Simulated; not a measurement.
# DyMg2Li2Si2, PBE: a self-consistent calculation at fixed positions

Program: an electronic-structure code (development build), plane waves with its own PAW datasets. The cell is a known structure type with other elements put in, then strained and with its atoms displaced. It was generated, and needn't be a real material.

## Input

Lengths are in Å, energies in eV and positions fractional. Keys for the starting density, mixing and convergence are left out.

```yaml
crystal:
  lattice:
    - [2.340555, 3.901111, 0.084]
    - [-2.241119, 3.843701, 0.110776]
    - [-2.325056, 1.475409, 8.508712]
  atoms:
    - { symbol: Dy, position: [0.976184, 0.973179, 0.031246] }
    - { symbol: Mg, position: [0.909135, 0.147474, 0.598481] }
    - { symbol: Mg, position: [0.144369, 0.771628, 0.408429] }
    - { symbol: Li, position: [0.36868, 0.14398, 0.319473] }
    - { symbol: Li, position: [0.572038, 0.857117, 0.697719] }
    - { symbol: Si, position: [0.731011, 0.480981, 0.26905] }
    - { symbol: Si, position: [0.263903, 0.534706, 0.709598] }
kpoints:
  mp_grid: { grid: [5, 5, 2], shift: [0.0, 0.0, 0.5] }
magnetization:
  spin_polarized: false
scf:
  occupations: { method: fermi_dirac }
  lower_state_search: "off"
hamiltonian:
  pseudopotentials: { kind: paw }
  xc: pbe
basis:
  ecutwfc: 420
```

## Result

- Free energy: -16130.7333 eV per cell, -2304.3905 eV per atom (its zero depends on the PAW datasets)
- Energy extrapolated to zero smearing: -16130.2980 eV per cell
- Valence electrons: 54
- k-points at the start of the run: 25
- Spin: not polarised

Electrons near each atom are the smooth valence density's integral over a sphere (radii in Å: Dy 1.40, Mg 1.40, Li 1.40, Si 1.40). The spheres may overlap, only waves up to 11 Å⁻¹ are summed, and the values aren't ionic charges.

| Atom | Electrons |
|---|---|
| Dy 1 | 17.75 |
| Mg 2 | 9.18 |
| Mg 3 | 9.14 |
| Li 4 | 2.89 |
| Li 5 | 2.89 |
| Si 6 | 3.22 |
| Si 7 | 3.30 |

Long-wave Fourier components of the smooth valence density, as its integral over the cell times exp(-iG·r), in electrons:

| h k l | d, Å | Re | Im |
|---|---|---|---|
| 0 0 1 | 8.454 | -0.73 | -3.25 |
| 0 0 2 | 4.227 | 12.7 | -6.43 |
| 1 0 0 | 3.947 | 22.5 | -0.43 |
| 0 1 1 | 3.873 | 13.8 | 0.54 |
| 1 1 0 | 3.795 | 25.0 | 5.01 |
| 1 0 -1 | 3.787 | 9.90 | 6.58 |
| 1 1 1 | 3.753 | 5.26 | 1.46 |
| 0 1 0 | 3.688 | 18.9 | 4.13 |
| 1 0 1 | 3.398 | 1.23 | 2.28 |
| 0 1 2 | 3.376 | 6.22 | -5.09 |
| 1 1 -1 | 3.230 | 0.04 | 4.83 |
| 1 1 2 | 3.154 | 14.4 | -0.86 |
| 1 0 -2 | 3.112 | 7.84 | 7.43 |
| 0 1 -1 | 3.038 | 3.24 | 1.29 |

This state isn't known to be the ground state.
